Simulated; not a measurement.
# F12Pd2Zn2, LDA: a self-consistent calculation at fixed positions

Program: an electronic-structure code (development build), plane waves with its own PAW datasets. The cell matches entry 1537400 of the Crystallography Open Database, at 0.999 times its volume per atom.

## Input

Lengths are in Å, energies in eV and positions fractional. Keys for the starting density, mixing and convergence are left out.

```yaml
crystal:
  lattice:
    - [0.0, 2.8566773, 9.12281917]
    - [4.94791686, 0.0, 0.0]
    - [0.0, -2.8566773, 4.56140959]
  atoms:
    - { symbol: F, position: [0.434, 0.81, 0.907] }
    - { symbol: F, position: [0.934, 0.31, 0.907] }
    - { symbol: F, position: [0.0755, 0.8315, 0.624] }
    - { symbol: F, position: [0.5755, 0.3315, 0.624] }
    - { symbol: F, position: [0.2655, 0.3585, 0.244] }
    - { symbol: F, position: [0.7655, 0.8585, 0.244] }
    - { symbol: F, position: [0.066, 0.69, 0.093] }
    - { symbol: F, position: [0.566, 0.19, 0.093] }
    - { symbol: F, position: [0.4245, 0.6685, 0.376] }
    - { symbol: F, position: [0.9245, 0.1685, 0.376] }
    - { symbol: F, position: [0.2345, 0.1415, 0.756] }
    - { symbol: F, position: [0.7345, 0.6415, 0.756] }
    - { symbol: Pd, position: [0.0, 0.0, 0.0] }
    - { symbol: Pd, position: [0.5, 0.5, 0.0] }
    - { symbol: Zn, position: [0.0, 0.5, 0.5] }
    - { symbol: Zn, position: [0.5, 0.0, 0.5] }
kpoints:
  mp_grid: { grid: [3, 4, 5], shift: [0.5, 0.0, 0.5] }
magnetization:
  spin_polarized: true
scf:
  occupations: { method: gaussian, width: 0.1587 }
hamiltonian:
  pseudopotentials: { kind: paw }
  xc: lda
basis:
  ecutwfc: 420
```

## Result

- Free energy: -29699.0711 eV per cell, -1856.1919 eV per atom (its zero depends on the PAW datasets)
- Energy extrapolated to zero smearing: -29699.0711 eV per cell
- Valence electrons: 144
- k-points at the start of the run: 31
- Spin: collinear, with every site's spin moment under 0.01 μB

Electrons near each atom are the smooth valence density's integral over a sphere (radii in Å: F 0.96, Pd 1.40, Zn 1.40). The spheres may overlap, only waves up to 11 Å⁻¹ are summed, and the values aren't ionic charges.

| Atom | Electrons |
|---|---|
| F 1 | 6.72 |
| F 2 | 6.72 |
| F 3 | 6.72 |
| F 4 | 6.72 |
| F 5 | 6.72 |
| F 6 | 6.72 |
| F 7 | 6.72 |
| F 8 | 6.72 |
| F 9 | 6.72 |
| F 10 | 6.72 |
| F 11 | 6.72 |
| F 12 | 6.72 |
| Pd 13 | 18.88 |
| Pd 14 | 18.88 |
| Zn 15 | 11.32 |
| Zn 16 | 11.32 |

Long-wave Fourier components of the smooth valence density, as its integral over the cell times exp(-iG·r), in electrons:

| h k l | d, Å | Re | Im |
|---|---|---|---|
| 2 0 1 | 4.561 | 20.8 | 0.00 |
| 1 1 0 | 4.089 | 12.2 | 0.00 |
| 1 -1 0 | 4.089 | 12.2 | 0.00 |
| 0 0 1 | 4.089 | 12.2 | 0.00 |
| 1 1 1 | 3.632 | 50.1 | 0.00 |
| 1 -1 1 | 3.632 | 50.1 | 0.00 |
| 2 0 0 | 3.632 | 50.1 | 0.00 |
| 3 1 1 | 2.674 | 31.5 | 0.00 |
| 3 -1 1 | 2.674 | 31.5 | 0.00 |
| 2 0 2 | 2.674 | 31.5 | 0.00 |
| 0 2 0 | 2.474 | 6.31 | 0.00 |
| 1 1 -1 | 2.474 | 6.31 | 0.00 |
| 1 -1 -1 | 2.474 | 6.31 | 0.00 |
| 3 1 2 | 2.307 | 1.92 | 0.00 |

This state isn't known to be the ground state.
